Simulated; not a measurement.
# S2O8H4, LDA: a self-consistent calculation at fixed positions

Program: an electronic-structure code (development build), plane waves with its own PAW datasets. The cell is a known structure type with other elements put in, at an estimated volume, with no exact symmetry. It was generated, and needn't be a real material.

## Input

Lengths are in Å, energies in eV and positions fractional. Keys for the starting density, mixing and convergence are left out.

```yaml
crystal:
  lattice:
    - [0.0271258, 4.53146593, 0.01612896]
    - [3.95288981, -2.24210526, 0.04169577]
    - [-1.02154002, 2.23276121, -7.87906949]
  atoms:
    - { symbol: S, position: [0.115284, 0.757243, 0.738327] }
    - { symbol: S, position: [0.928955, 0.251518, 0.252722] }
    - { symbol: O, position: [0.741224, 0.474264, 0.824351] }
    - { symbol: O, position: [0.054107, 0.959439, 0.671379] }
    - { symbol: O, position: [0.260082, 0.507094, 0.185725] }
    - { symbol: O, position: [0.925502, 0.005491, 0.318234] }
    - { symbol: O, position: [0.29547, 0.907215, 0.882696] }
    - { symbol: O, position: [0.252579, 0.577741, 0.595499] }
    - { symbol: O, position: [0.727839, 0.100266, 0.116336] }
    - { symbol: O, position: [0.734487, 0.404287, 0.399062] }
    - { symbol: H, position: [0.482193, 0.129178, 0.864963] }
    - { symbol: H, position: [0.262694, 0.408159, 0.642009] }
    - { symbol: H, position: [0.530863, 0.900668, 0.136681] }
    - { symbol: H, position: [0.769345, 0.618938, 0.362356] }
kpoints:
  mp_grid: { grid: [5, 5, 3], shift: [0.5, 0.0, 0.0] }
magnetization:
  spin_polarized: false
scf:
  occupations: { method: fermi_dirac }
  lower_state_search: "off"
hamiltonian:
  pseudopotentials: { kind: paw }
  xc: lda
basis:
  ecutwfc: 420
```

## Result

- Free energy: -6237.2417 eV per cell, -445.5173 eV per atom (its zero depends on the PAW datasets)
- Energy extrapolated to zero smearing: -6237.2417 eV per cell
- Valence electrons: 64
- k-points at the start of the run: 38
- Spin: not polarised

Electrons near each atom are the smooth valence density's integral over a sphere (radii in Å: S 1.32, O 0.95, H 0.66). The spheres may overlap, only waves up to 11 Å⁻¹ are summed, and the values aren't ionic charges.

| Atom | Electrons |
|---|---|
| S 1 | 10.55 |
| S 2 | 10.97 |
| O 3 | 5.72 |
| O 4 | 6.10 |
| O 5 | 5.94 |
| O 6 | 6.12 |
| O 7 | 6.13 |
| O 8 | 6.15 |
| O 9 | 6.18 |
| O 10 | 6.01 |
| H 11 | 1.07 |
| H 12 | 1.02 |
| H 13 | 1.15 |
| H 14 | 0.91 |

Long-wave Fourier components of the smooth valence density, as its integral over the cell times exp(-iG·r), in electrons:

| h k l | d, Å | Re | Im |
|---|---|---|---|
| 0 0 1 | 7.873 | -1.48 | -0.46 |
| 0 0 2 | 3.937 | -15.1 | -0.14 |
| 0 1 0 | 3.926 | -0.42 | -0.23 |
| 1 0 0 | 3.897 | 10.2 | 0.22 |
| 1 -1 1 | 3.850 | 12.2 | -1.20 |
| 1 0 1 | 3.757 | 4.49 | -0.08 |
| 1 -1 0 | 3.735 | -7.09 | 0.32 |
| 0 1 -1 | 3.732 | 17.6 | -0.87 |
| 0 1 1 | 3.329 | -5.88 | -0.84 |
| 1 0 -1 | 3.277 | -15.9 | 1.11 |
| 1 -1 2 | 3.236 | 14.4 | -1.33 |
| 1 0 2 | 3.042 | -19.0 | -1.34 |
| 1 -1 -1 | 3.040 | -21.3 | 1.59 |
| 0 1 -2 | 3.002 | -2.97 | 0.10 |

This state isn't known to be the ground state.
